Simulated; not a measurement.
# Pb3, r2SCAN: a self-consistent calculation at fixed positions

Program: an electronic-structure code (development build), plane waves with its own PAW datasets. The cell is a crystal's, with a point defect. It was generated, and needn't be a real material.

## Input

Lengths are in Å, energies in eV and positions fractional. Keys for the starting density, mixing and convergence are left out.

```yaml
crystal:
  lattice:
    - [4.825006, 0.001872, 0.127732]
    - [0.001872, 4.782443, -0.009817]
    - [0.127732, -0.009817, 4.691043]
  atoms:
    - { symbol: Pb, position: [0.004946, 0.469884, 0.547072] }
    - { symbol: Pb, position: [0.446443, 0.968736, 0.448962] }
    - { symbol: Pb, position: [0.509871, 0.480054, 0.954029] }
kpoints:
  mp_grid: { grid: [4, 4, 4], shift: [0.0, 0.0, 0.0] }
magnetization:
  spin_polarized: false
scf:
  occupations: { method: fermi_dirac }
  lower_state_search: "off"
hamiltonian:
  pseudopotentials: { kind: paw }
  xc: r2scan
basis:
  ecutwfc: 500
```

## Result

- Free energy: -35762.1766 eV per cell, -11920.7255 eV per atom (its zero depends on the PAW datasets)
- Energy extrapolated to zero smearing: -35762.1544 eV per cell
- Valence electrons: 42
- k-points at the start of the run: 36
- Spin: not polarised

Electrons near each atom are the smooth valence density's integral over a sphere (radii in Å: Pb 1.40). The spheres may overlap, only waves up to 11 Å⁻¹ are summed, and the values aren't ionic charges.

| Atom | Electrons |
|---|---|
| Pb 1 | 12.00 |
| Pb 2 | 11.97 |
| Pb 3 | 12.01 |

Long-wave Fourier components of the smooth valence density, as its integral over the cell times exp(-iG·r), in electrons:

| h k l | d, Å | Re | Im |
|---|---|---|---|
| 1 0 0 | 4.820 | -10.0 | -3.19 |
| 0 1 0 | 4.782 | -10.6 | -1.25 |
| 0 0 1 | 4.686 | -9.93 | 2.73 |
| 1 0 1 | 3.454 | -9.61 | 6.03 |
| 1 1 0 | 3.396 | -7.12 | -5.04 |
| 1 -1 0 | 3.393 | -8.22 | -0.89 |
| 0 1 -1 | 3.354 | -9.07 | 6.26 |
| 0 1 1 | 3.340 | -6.52 | -8.30 |
| 1 0 -1 | 3.273 | -7.34 | 0.81 |
| 1 -1 1 | 2.803 | 19.1 | 0.36 |
| 1 1 1 | 2.797 | 17.9 | 6.65 |
| 1 1 -1 | 2.706 | 18.9 | 2.83 |
| 1 -1 -1 | 2.697 | 19.0 | -3.72 |
| 2 0 0 | 2.410 | 15.8 | 2.53 |

This state isn't known to be the ground state.
